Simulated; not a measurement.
# SnPrAu, PBE +U: a self-consistent calculation at fixed positions

Program: an electronic-structure code (development build), plane waves with its own PAW datasets. The cell is a known structure type with other elements put in, then strained and with its atoms displaced. It was generated, and needn't be a real material.

## Input

Lengths are in Å, energies in eV and positions fractional. Keys for the starting density, mixing and convergence are left out.

```yaml
crystal:
  lattice:
    - [0.00857, 3.407898, 3.388366]
    - [3.377459, 0.003491, 3.393446]
    - [3.358969, 3.394487, 0.021981]
  atoms:
    - { symbol: Sn, position: [0.996146, 0.952166, 0.948192] }
    - { symbol: Pr, position: [0.434897, 0.429498, 0.557692], spin: 2.0 }
    - { symbol: Au, position: [0.219431, 0.240648, 0.272931] }
kpoints:
  mp_grid: { grid: [5, 5, 5], shift: [0.0, 0.0, 0.5] }
magnetization:
  spin_polarized: true
scf:
  occupations: { method: fermi_dirac }
hamiltonian:
  pseudopotentials: { kind: paw }
  xc: pbe
  hubbard:
    projectors: all-electron-ortho-atomic
    sites: [{ species: Pr, l: f, u_eff: 3.54 }]
basis:
  ecutwfc: 420
```

## Result

- Free energy: -26109.1345 eV per cell, -8703.0448 eV per atom (its zero depends on the PAW datasets)
- Energy extrapolated to zero smearing: -26109.1298 eV per cell
- Valence electrons: 46
- k-points at the start of the run: 63
- Spin: collinear
- Total spin moment of the cell: about 2.0 μB

Electrons near each atom are the smooth valence density's integral over a sphere (radii in Å: Sn 1.40, Pr 1.40, Au 1.40). The spheres may overlap, only waves up to 11 Å⁻¹ are summed, and the values aren't ionic charges. The spin moments are the program's own, from other spheres that don't overlap.

| Atom | Electrons | Spin moment, μB |
|---|---|---|
| Sn 1 | 12.39 | -0.01 |
| Pr 2 | 10.53 | 1.95 |
| Au 3 | 18.09 | -0.01 |

Eigenvalues of the Hubbard occupation matrices (spin up; spin down):

- Pr 2 4f: 0.01 0.01 0.01 0.02 0.02 0.99 1.00; 0.01 0.01 0.01 0.01 0.01 0.01 0.01

Long-wave Fourier components of the smooth valence density, as the integral over the cell of the density times exp(-iG·r), in electrons:

| h k l | d, Å | Re | Im |
|---|---|---|---|
| 1 1 1 | 3.917 | -0.31 | 16.5 |
| 0 1 0 | 3.912 | 3.44 | -14.5 |
| 1 0 0 | 3.904 | 5.63 | -16.7 |
| 0 0 1 | 3.883 | 0.32 | -8.11 |
| 1 0 1 | 3.399 | 2.11 | 2.78 |
| 1 1 0 | 3.380 | 0.31 | 4.56 |
| 0 1 1 | 3.364 | 0.91 | 6.85 |
| 2 1 1 | 2.403 | 16.2 | 9.71 |
| 1 -1 0 | 2.395 | 19.1 | -0.67 |
| 1 2 1 | 2.394 | 15.0 | 9.76 |
| 0 1 -1 | 2.391 | 18.1 | 4.39 |
| 1 1 2 | 2.388 | 16.4 | 5.44 |
| 1 0 -1 | 2.375 | 17.3 | 3.66 |
| 2 0 1 | 2.050 | 0.96 | 7.80 |

This state isn't known to be the ground state. An open f shell has many self-consistent states, and a run often ends in a higher one.
